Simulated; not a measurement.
# Mn4Al4F20, a composed functional: a self-consistent calculation at fixed positions

Program: an electronic-structure code (development build), plane waves with its own PAW datasets. The cell is disordered. It was generated, and needn't be a real material.

## Input

Lengths are in Å, energies in eV and positions fractional. Keys for the starting density, mixing and convergence are left out.

```yaml
crystal:
  lattice:
    - [6.964871, -0.234527, 0.838842]
    - [1.27758, 7.703394, 0.539929]
    - [-0.105321, -0.54954, 6.932491]
  atoms:
    - { symbol: Mn, position: [0.709712, 0.740926, 0.741706] }
    - { symbol: Mn, position: [0.06938, 0.876515, 0.511581] }
    - { symbol: Mn, position: [0.448235, 0.044952, 0.489747] }
    - { symbol: Mn, position: [0.81451, 0.061078, 0.201255] }
    - { symbol: Al, position: [0.598665, 0.507664, 0.424474] }
    - { symbol: Al, position: [0.188232, 0.214703, 0.12827] }
    - { symbol: Al, position: [0.94473, 0.653862, 0.082789] }
    - { symbol: Al, position: [0.213991, 0.403636, 0.513251] }
    - { symbol: F, position: [0.506849, 0.283428, 0.15041] }
    - { symbol: F, position: [0.197551, 0.881326, 0.879814] }
    - { symbol: F, position: [0.732056, 0.065077, 0.723094] }
    - { symbol: F, position: [0.928558, 0.951202, 0.863109] }
    - { symbol: F, position: [0.431977, 0.986827, 0.848574] }
    - { symbol: F, position: [0.969789, 0.478209, 0.784871] }
    - { symbol: F, position: [0.216106, 0.846372, 0.152894] }
    - { symbol: F, position: [0.703972, 0.42802, 0.84372] }
    - { symbol: F, position: [0.493794, 0.222981, 0.792459] }
    - { symbol: F, position: [0.405824, 0.759822, 0.32275] }
    - { symbol: F, position: [0.720382, 0.230069, 0.528935] }
    - { symbol: F, position: [0.929484, 0.602324, 0.441147] }
    - { symbol: F, position: [0.74307, 0.379937, 0.10788] }
    - { symbol: F, position: [0.382441, 0.72845, 0.626196] }
    - { symbol: F, position: [0.710013, 0.786871, 0.365515] }
    - { symbol: F, position: [0.509981, 0.551073, 0.087544] }
    - { symbol: F, position: [0.455482, 0.990739, 0.12107] }
    - { symbol: F, position: [0.221701, 0.612715, 0.258643] }
    - { symbol: F, position: [0.605903, 0.771003, 0.108572] }
    - { symbol: F, position: [0.924974, 0.40103, 0.289691] }
kpoints:
  mp_grid: { grid: [3, 3, 3], shift: [0.0, 0.5, 0.5] }
magnetization:
  spin_polarized: false
scf:
  occupations: { method: fermi_dirac }
  lower_state_search: "off"
hamiltonian:
  pseudopotentials: { kind: paw }
  xc: { exchange: pbe, correlation: vwn5 }
basis:
  ecutwfc: 420
```

## Result

- Free energy: -34208.5064 eV per cell, -1221.7324 eV per atom (its zero depends on the PAW datasets)
- Energy extrapolated to zero smearing: -34207.6758 eV per cell
- Valence electrons: 212
- k-points at the start of the run: 14
- Spin: not polarised

Electrons near each atom are the smooth valence density's integral over a sphere (radii in Å: Mn 1.40, Al 1.40, F 0.96). The spheres may overlap, only waves up to 11 Å⁻¹ are summed, and the values aren't ionic charges.

| Atom | Electrons |
|---|---|
| Mn 1 | 13.54 |
| Mn 2 | 13.56 |
| Mn 3 | 13.58 |
| Mn 4 | 13.57 |
| Al 5 | 1.36 |
| Al 6 | 1.43 |
| Al 7 | 1.32 |
| Al 8 | 1.48 |
| F 9 | 6.58 |
| F 10 | 6.51 |
| F 11 | 6.54 |
| F 12 | 6.56 |
| F 13 | 6.52 |
| F 14 | 6.60 |
| F 15 | 6.55 |
| F 16 | 6.51 |
| F 17 | 6.52 |
| F 18 | 6.60 |
| F 19 | 6.59 |
| F 20 | 6.68 |
| F 21 | 6.58 |
| F 22 | 6.61 |
| F 23 | 6.66 |
| F 24 | 6.52 |
| F 25 | 6.59 |
| F 26 | 6.63 |
| F 27 | 6.56 |
| F 28 | 6.67 |

Long-wave Fourier components of the smooth valence density, as its integral over the cell times exp(-iG·r), in electrons:

| h k l | d, Å | Re | Im |
|---|---|---|---|
| 0 1 0 | 7.750 | 27.9 | 28.3 |
| 0 0 1 | 6.913 | -3.70 | -10.2 |
| 1 0 0 | 6.911 | -22.2 | 28.7 |
| 1 1 0 | 5.557 | 6.85 | -3.70 |
| 0 1 -1 | 5.228 | -6.34 | -16.7 |
| 1 0 1 | 5.179 | -19.1 | 6.46 |
| 0 1 1 | 5.092 | -7.81 | -3.63 |
| 1 -1 0 | 4.834 | -31.2 | -16.8 |
| 1 0 -1 | 4.640 | -3.24 | 5.14 |
| 1 1 1 | 4.485 | 10.9 | -22.4 |
| 1 1 -1 | 4.192 | 12.3 | 4.00 |
| 1 -1 1 | 4.147 | 28.0 | 12.2 |
| 0 2 0 | 3.875 | 5.26 | 13.0 |
| 1 -1 -1 | 3.799 | -6.25 | -8.49 |

This state isn't known to be the ground state.
